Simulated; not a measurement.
# H4Cl4, a composed functional: a self-consistent calculation at fixed positions

Program: an electronic-structure code (development build), plane waves with its own PAW datasets. The cell is a known structure type with other elements put in, at an estimated volume, with no exact symmetry. It was generated, and needn't be a real material.

## Input

Lengths are in Å, energies in eV and positions fractional. Keys for the starting density, mixing and convergence are left out.

```yaml
crystal:
  lattice:
    - [-2.76424075, 2.65233447, 5.47356178]
    - [2.7379675, -2.82776149, 5.54813967]
    - [2.87438455, 2.86332841, -0.05042507]
  atoms:
    - { symbol: H, position: [0.998007, 0.992438, 0.971207] }
    - { symbol: H, position: [0.989353, 0.505561, 0.50421] }
    - { symbol: H, position: [0.496828, 0.986701, 0.485338] }
    - { symbol: H, position: [0.499587, 0.486509, 0.029142] }
    - { symbol: Cl, position: [0.249183, 0.251891, 0.010068] }
    - { symbol: Cl, position: [0.243669, 0.752441, 0.48705] }
    - { symbol: Cl, position: [0.753359, 0.24794, 0.473363] }
    - { symbol: Cl, position: [0.739455, 0.762515, 0.003338] }
kpoints:
  mp_grid: { grid: [3, 3, 5], shift: [0.0, 0.0, 0.0] }
magnetization:
  spin_polarized: false
scf:
  occupations: { method: tetrahedron }
  lower_state_search: "off"
hamiltonian:
  pseudopotentials: { kind: paw }
  xc:
    exchange: { pbe: { weight: 1.0, kappa: 0.935, mu: 0.1524 } }
    correlation: { pbe: { weight: 1.0, beta: 0.0347 } }
basis:
  ecutwfc: 420
```

## Result

- Free energy: -4334.6393 eV per cell, -541.8299 eV per atom (its zero depends on the PAW datasets)
- Valence electrons: 32
- k-points at the start of the run: 23
- Spin: not polarised

Electrons near each atom are the smooth valence density's integral over a sphere (radii in Å: H 0.66, Cl 1.28). The spheres may overlap, only waves up to 11 Å⁻¹ are summed, and the values aren't ionic charges.

| Atom | Electrons |
|---|---|
| H 1 | 0.29 |
| H 2 | 0.29 |
| H 3 | 0.29 |
| H 4 | 0.30 |
| Cl 5 | 5.92 |
| Cl 6 | 5.92 |
| Cl 7 | 5.92 |
| Cl 8 | 5.92 |

Long-wave Fourier components of the smooth valence density, as its integral over the cell times exp(-iG·r), in electrons:

| h k l | d, Å | Re | Im |
|---|---|---|---|
| 0 1 0 | 6.405 | 0.57 | 0.03 |
| 1 0 0 | 6.290 | 0.00 | 0.02 |
| 1 1 0 | 5.509 | 0.00 | 0.21 |
| 0 0 1 | 4.056 | 0.06 | -1.65 |
| 1 -1 0 | 3.882 | -0.04 | 0.55 |
| 0 1 -1 | 3.444 | 0.71 | -0.22 |
| 1 0 -1 | 3.437 | -0.67 | -0.17 |
| 0 1 1 | 3.410 | -0.36 | -0.03 |
| 1 0 1 | 3.381 | -0.31 | 0.21 |
| 1 2 0 | 3.345 | -0.29 | -0.09 |
| 1 1 -1 | 3.307 | -13.7 | 0.79 |
| 2 1 0 | 3.296 | 0.58 | 0.02 |
| 1 1 1 | 3.227 | -13.3 | -0.43 |
| 0 2 0 | 3.203 | -13.2 | 0.91 |

This state isn't known to be the ground state.
